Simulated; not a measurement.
# N4W4, LDA with spin-orbit coupling: a self-consistent calculation at fixed positions

Program: an electronic-structure code (development build), plane waves with its own PAW datasets. The cell is strained, with displaced atoms. It was generated, and needn't be a real material.

## Input

Lengths are in Å, energies in eV and positions fractional. Keys for the starting density, mixing and convergence are left out.

```yaml
crystal:
  lattice:
    - [4.071479, -0.056423, -0.047364]
    - [-0.056423, 4.009062, -0.032207]
    - [-0.047364, -0.032207, 4.094619]
  atoms:
    - { symbol: "N", position: [0.512805, 0.004453, 0.99969] }
    - { symbol: "N", position: [0.988902, 0.98656, 0.514801] }
    - { symbol: "N", position: [0.01794, 0.47203, 0.991985] }
    - { symbol: "N", position: [0.496175, 0.480548, 0.504382] }
    - { symbol: W, position: [0.981384, 0.998822, 0.005798], spin: 1, spin_axis: [-0.01157, -0.00786, 0.9999] }
    - { symbol: W, position: [0.982648, 0.493303, 0.525278], spin: 1, spin_axis: [-0.01157, -0.00786, 0.9999] }
    - { symbol: W, position: [0.496732, 0.519721, 0.00568], spin: 1, spin_axis: [-0.01157, -0.00786, 0.9999] }
    - { symbol: W, position: [0.498068, 0.974145, 0.505431], spin: 1, spin_axis: [-0.01157, -0.00786, 0.9999] }
kpoints:
  mp_grid: { grid: [5, 5, 5], shift: [0.5, 0.0, 0.0] }
magnetization:
  noncollinear: true
  spin_orbit: true
scf:
  occupations: { method: fermi_dirac, width: 0.0154 }
hamiltonian:
  pseudopotentials: { kind: paw_fr }
  xc: lda
basis:
  ecutwfc: 420
```

## Result

- Free energy: -42105.5148 eV per cell, -5263.1894 eV per atom (its zero depends on the PAW datasets)
- Energy extrapolated to zero smearing: -42105.5135 eV per cell
- Valence electrons: 76
- k-points at the start of the run: 125
- Spin: spinor wavefunctions, with every site's spin moment under 0.01 μB

Electrons near each atom are the smooth valence density's integral over a sphere (radii in Å: N 1.02, W 1.40). The spheres may overlap, only waves up to 11 Å⁻¹ are summed, and the values aren't ionic charges.

| Atom | Electrons |
|---|---|
| N 1 | 5.60 |
| N 2 | 5.57 |
| N 3 | 5.62 |
| N 4 | 5.56 |
| W 5 | 14.00 |
| W 6 | 13.96 |
| W 7 | 13.94 |
| W 8 | 13.91 |

Long-wave Fourier components of the smooth valence density, as the integral over the cell of the density times exp(-iG·r), in electrons:

| h k l | d, Å | Re | Im |
|---|---|---|---|
| 0 0 1 | 4.093 | 0.14 | 1.87 |
| 1 0 0 | 4.069 | -0.16 | 1.95 |
| 0 1 0 | 4.008 | 0.03 | 1.50 |
| 1 0 -1 | 2.921 | 0.20 | -1.53 |
| 1 -1 0 | 2.897 | 0.10 | 3.19 |
| 0 1 -1 | 2.887 | 0.05 | 0.39 |
| 1 0 1 | 2.853 | -0.01 | 1.02 |
| 0 1 1 | 2.840 | 0.16 | -1.29 |
| 1 1 0 | 2.816 | 0.04 | -1.01 |
| 1 -1 -1 | 2.370 | 10.6 | 3.45 |
| 1 -1 1 | 2.359 | 10.6 | 0.94 |
| 1 1 -1 | 2.351 | 10.3 | 2.39 |
| 1 1 1 | 2.291 | 9.90 | -0.08 |
| 0 0 2 | 2.047 | 25.0 | -2.47 |

This state isn't known to be the ground state.
